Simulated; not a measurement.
# BiAu, PBE: a self-consistent calculation at fixed positions

Program: an electronic-structure code (development build), plane waves with its own PAW datasets. The system is an isolated atom, molecule or cluster in a periodic box.

## Input

Lengths are in Å, energies in eV and positions fractional. Keys for the starting density, mixing and convergence are left out.

```yaml
crystal:
  lattice:
    - [10.553893, 0.0, 0.0]
    - [0.0, 10.805206, 0.0]
    - [0.0, 0.0, 11.16161]
  atoms:
    - { symbol: Bi, position: [0.437699, 0.618019, 0.851771] }
    - { symbol: Au, position: [0.516658, 0.448612, 0.640127] }
kpoints:
  mp_grid: { grid: [1, 1, 1], shift: [0.0, 0.0, 0.0] }
magnetization:
  spin_polarized: false
scf:
  occupations: { method: fermi_dirac }
  lower_state_search: "off"
hamiltonian:
  pseudopotentials: { kind: paw }
  xc: pbe
basis:
  ecutwfc: 420
```

## Result

- Free energy: -25541.6548 eV per cell, -12770.8274 eV per atom (its zero depends on the PAW datasets)
- Energy extrapolated to zero smearing: -25541.5161 eV per cell
- Valence electrons: 34
- k-points at the start of the run: 1
- Spin: not polarised

Electrons near each atom are the smooth valence density's integral over a sphere (radii in Å: Bi 1.40, Au 1.40). The spheres may overlap, only waves up to 11 Å⁻¹ are summed, and the values aren't ionic charges.

| Atom | Electrons |
|---|---|
| Bi 1 | 12.61 |
| Au 2 | 17.60 |

Long-wave Fourier components of the smooth valence density, as its integral over the cell times exp(-iG·r), in electrons:

| h k l | d, Å | Re | Im |
|---|---|---|---|
| 0 0 1 | 11.162 | -3.31 | 25.5 |
| 0 1 0 | 10.805 | -27.7 | 3.66 |
| 1 0 0 | 10.554 | -31.1 | -3.42 |
| 0 1 1 | 7.763 | 1.91 | -12.0 |
| 0 1 -1 | 7.763 | 7.67 | 29.6 |
| 1 0 1 | 7.669 | 6.47 | -27.5 |
| 1 0 -1 | 7.669 | 1.19 | 19.2 |
| 1 1 0 | 7.550 | 29.5 | -0.73 |
| 1 -1 0 | 7.550 | 21.6 | 4.70 |
| 1 1 1 | 6.254 | -2.85 | 17.4 |
| 1 1 -1 | 6.254 | -4.10 | -27.0 |
| 1 -1 1 | 6.254 | -10.3 | 27.3 |
| 1 -1 -1 | 6.254 | -2.90 | -5.09 |
| 0 0 2 | 5.581 | -6.72 | -4.62 |

This state isn't known to be the ground state.
